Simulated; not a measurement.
# O2S2Ir2Cu2, PBEsol with spin-orbit coupling: a self-consistent calculation at fixed positions

Program: an electronic-structure code (development build), plane waves with its own PAW datasets. The cell is a known structure type with other elements put in, at an estimated volume. It was generated, and needn't be a real material.

## Input

Lengths are in Å, energies in eV and positions fractional. Keys for the starting density, mixing and convergence are left out.

```yaml
crystal:
  lattice:
    - [3.646501, 0.0, 0.0]
    - [0.0, 3.646501, 0.0]
    - [0.0, 0.0, 7.807336]
  atoms:
    - { symbol: O, position: [0.75, 0.25, 0.0] }
    - { symbol: O, position: [0.25, 0.75, 0.0] }
    - { symbol: S, position: [0.25, 0.25, 0.6678] }
    - { symbol: S, position: [0.75, 0.75, 0.3322] }
    - { symbol: Ir, position: [0.25, 0.25, 0.14671] }
    - { symbol: Ir, position: [0.75, 0.75, 0.85329] }
    - { symbol: Cu, position: [0.75, 0.25, 0.5] }
    - { symbol: Cu, position: [0.25, 0.75, 0.5] }
kpoints:
  mp_grid: { grid: [5, 5, 3], shift: [0.5, 0.5, 0.5] }
magnetization:
  noncollinear: true
  spin_orbit: true
scf:
  occupations: { method: fermi_dirac }
hamiltonian:
  pseudopotentials: { kind: paw_fr }
  xc: pbesol
basis:
  ecutwfc: 420
```

## Result

- Free energy: -39722.5224 eV per cell, -4965.3153 eV per atom (its zero depends on the PAW datasets)
- Energy extrapolated to zero smearing: -39722.4277 eV per cell
- Valence electrons: 96
- k-points at the start of the run: 12
- Spin: spinor wavefunctions, with every site's spin moment under 0.01 μB

Electrons near each atom are the smooth valence density's integral over a sphere (radii in Å: O 0.95, S 1.32, Ir 1.40, Cu 1.40). The spheres may overlap, only waves up to 11 Å⁻¹ are summed, and the values aren't ionic charges.

| Atom | Electrons |
|---|---|
| O 1 | 5.55 |
| O 2 | 5.55 |
| S 3 | 5.56 |
| S 4 | 5.56 |
| Ir 5 | 15.72 |
| Ir 6 | 15.72 |
| Cu 7 | 19.21 |
| Cu 8 | 19.21 |

Long-wave Fourier components of the smooth valence density, as its integral over the cell times exp(-iG·r), in electrons:

| h k l | d, Å | Re | Im |
|---|---|---|---|
| 0 0 1 | 7.807 | -11.3 | 0.00 |
| 0 0 2 | 3.904 | 31.7 | 0.00 |
| 0 1 1 | 3.304 | -11.9 | 0.00 |
| 0 1 -1 | 3.304 | 11.9 | 0.00 |
| 1 0 1 | 3.304 | -11.9 | 0.00 |
| 1 0 -1 | 3.304 | 11.9 | 0.00 |
| 0 1 2 | 2.665 | -20.2 | 0.00 |
| 0 1 -2 | 2.665 | 20.2 | 0.00 |
| 1 0 2 | 2.665 | -20.2 | 0.00 |
| 1 0 -2 | 2.665 | 20.2 | 0.00 |
| 0 0 3 | 2.602 | -31.1 | 0.00 |
| 1 1 0 | 2.579 | 14.0 | 0.00 |
| 1 -1 0 | 2.579 | -14.0 | 0.00 |
| 1 1 1 | 2.448 | -26.6 | 0.00 |

This state isn't known to be the ground state.
